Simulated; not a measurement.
# Sr4As4Cd2Br, a composed functional: a self-consistent calculation at fixed positions

Program: an electronic-structure code (development build), plane waves with its own PAW datasets. The cell is a crystal's, with a point defect. It was generated, and needn't be a real material.

## Input

Lengths are in Å, energies in eV and positions fractional. Keys for the starting density, mixing and convergence are left out.

```yaml
crystal:
  lattice:
    - [-5.0e-06, 0.019728, 6.658528]
    - [7.02554, -3.657906, 3.318886]
    - [7.019619, 3.646362, -3.318897]
  atoms:
    - { symbol: Sr, position: [0.260076, 0.064539, 0.637086] }
    - { symbol: Sr, position: [0.714684, 0.932816, 0.369748] }
    - { symbol: Sr, position: [0.148604, 0.682828, 0.03562] }
    - { symbol: Sr, position: [0.798253, 0.318921, 0.947316] }
    - { symbol: As, position: [0.295533, 0.81998, 0.37072] }
    - { symbol: As, position: [0.740595, 0.169588, 0.600423] }
    - { symbol: As, position: [0.176958, 0.433963, 0.833297] }
    - { symbol: As, position: [0.799301, 0.585282, 0.183541] }
    - { symbol: Cd, position: [0.250885, 0.495182, 0.513983] }
    - { symbol: Cd, position: [0.763975, 0.491954, 0.483995] }
    - { symbol: Br, position: [0.256111, 0.966593, 0.044289] }
kpoints:
  mp_grid: { grid: [4, 3, 3], shift: [0.0, 0.5, 0.5] }
magnetization:
  spin_polarized: false
scf:
  occupations: { method: fermi_dirac, width: 0.016 }
  lower_state_search: "off"
hamiltonian:
  pseudopotentials: { kind: paw }
  xc: { exchange: { rpbe: 0.67, b88: 0.33 }, correlation: pbe }
total_charge: 2
basis:
  ecutwfc: 420
```

## Result

- Free energy: -53012.7552 eV per cell, -4819.3414 eV per atom (its zero depends on the PAW datasets)
- Energy extrapolated to zero smearing: -53012.7507 eV per cell
- Valence electrons: 145
- k-points at the start of the run: 19
- Spin: not polarised

Electrons near each atom are the smooth valence density's integral over a sphere (radii in Å: Sr 1.40, As 1.40, Cd 1.40, Br 1.40). The spheres may overlap, only waves up to 11 Å⁻¹ are summed, and the values aren't ionic charges.

| Atom | Electrons |
|---|---|
| Sr 1 | 7.92 |
| Sr 2 | 7.93 |
| Sr 3 | 7.98 |
| Sr 4 | 7.94 |
| As 5 | 13.92 |
| As 6 | 13.89 |
| As 7 | 13.81 |
| As 8 | 13.90 |
| Cd 9 | 18.66 |
| Cd 10 | 18.80 |
| Br 11 | 6.17 |

Long-wave Fourier components of the smooth valence density, as its integral over the cell times exp(-iG·r), in electrons:

| h k l | d, Å | Re | Im |
|---|---|---|---|
| 0 1 1 | 7.023 | 41.8 | 2.16 |
| 0 1 0 | 6.498 | -34.5 | 1.67 |
| 0 0 1 | 6.490 | -33.9 | -3.24 |
| 1 1 0 | 6.017 | 2.21 | -6.52 |
| 1 0 -1 | 6.017 | 0.08 | -11.6 |
| 1 0 0 | 4.941 | 10.9 | -2.83 |
| 1 1 -1 | 4.913 | 8.96 | -3.17 |
| 1 -1 -1 | 4.043 | 25.0 | -8.08 |
| 1 1 1 | 4.039 | -26.4 | -0.61 |
| 1 2 0 | 4.027 | 24.8 | -8.91 |
| 1 0 -2 | 4.023 | -13.7 | 0.80 |
| 0 2 1 | 3.948 | -23.7 | 2.87 |
| 0 1 2 | 3.942 | -29.2 | -10.2 |
| 1 2 1 | 3.830 | 10.1 | -6.94 |

This state isn't known to be the ground state.
